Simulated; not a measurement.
# As2Mn2O7, PBE: a self-consistent calculation at fixed positions

Program: an electronic-structure code (development build), plane waves with its own PAW datasets. The cell is a slab in vacuum. It was generated, and needn't be a real material.

## Input

Lengths are in Å, energies in eV and positions fractional. Keys for the starting density, mixing and convergence are left out.

```yaml
crystal:
  lattice:
    - [5.533243, 0.0, 0.0]
    - [0.653977, 4.716423, 0.0]
    - [0.0, 0.0, 21.8168134]
  atoms:
    - { symbol: As, position: [0.544488, 0.571569, 0.57098017] }
    - { symbol: As, position: [0.157946, 0.665889, 0.44072175] }
    - { symbol: Mn, position: [0.109743, 0.138652, 0.55116672] }
    - { symbol: Mn, position: [0.591683, 0.070213, 0.45744897] }
    - { symbol: O, position: [0.422969, 0.856773, 0.53369334] }
    - { symbol: O, position: [0.27779, 0.371824, 0.48357295] }
    - { symbol: O, position: [0.982423, 0.505394, 0.38960777] }
    - { symbol: O, position: [0.751863, 0.353214, 0.53336448] }
    - { symbol: O, position: [0.361526, 0.811089, 0.40346361] }
    - { symbol: O, position: [0.957499, 0.865926, 0.47849412] }
    - { symbol: O, position: [0.340003, 0.402604, 0.61039223] }
kpoints:
  mp_grid: { grid: [4, 4, 1], shift: [0.0, 0.5, 0.0] }
magnetization:
  spin_polarized: false
scf:
  occupations: { method: fermi_dirac }
  lower_state_search: "off"
hamiltonian:
  pseudopotentials: { kind: paw }
  xc: pbe
efield:
  axis: 3
  dipole_correction: true
basis:
  ecutwfc: 420
```

## Result

- Free energy: -21468.5151 eV per cell, -1951.6832 eV per atom (its zero depends on the PAW datasets)
- Energy extrapolated to zero smearing: -21468.2069 eV per cell
- Valence electrons: 102
- k-points at the start of the run: 8
- Spin: not polarised

Electrons near each atom are the smooth valence density's integral over a sphere (radii in Å: As 1.40, Mn 1.40, O 0.95). The spheres may overlap, only waves up to 11 Å⁻¹ are summed, and the values aren't ionic charges.

| Atom | Electrons |
|---|---|
| As 1 | 16.21 |
| As 2 | 17.22 |
| Mn 3 | 14.05 |
| Mn 4 | 13.86 |
| O 5 | 5.79 |
| O 6 | 5.71 |
| O 7 | 5.58 |
| O 8 | 5.76 |
| O 9 | 5.74 |
| O 10 | 5.86 |
| O 11 | 5.64 |

Long-wave Fourier components of the smooth valence density, as its integral over the cell times exp(-iG·r), in electrons:

| h k l | d, Å | Re | Im |
|---|---|---|---|
| 0 0 1 | 21.817 | -93.1 | -0.63 |
| 0 0 2 | 10.908 | 69.7 | 0.79 |
| 0 0 3 | 7.272 | -39.3 | -0.33 |
| 1 0 0 | 5.481 | -7.63 | -17.8 |
| 0 0 4 | 5.454 | 10.9 | -0.51 |
| 1 0 1 | 5.316 | 5.95 | 8.46 |
| 1 0 -1 | 5.316 | 7.76 | 22.3 |
| 1 0 2 | 4.897 | -2.72 | 1.58 |
| 1 0 -2 | 4.897 | -6.73 | -20.1 |
| 0 1 0 | 4.716 | -5.84 | 3.06 |
| 0 1 1 | 4.610 | 11.4 | -5.76 |
| 0 1 -1 | 4.610 | -5.07 | 1.31 |
| 1 0 3 | 4.377 | -1.48 | -8.43 |
| 1 0 -3 | 4.377 | 4.89 | 12.0 |

This state isn't known to be the ground state.
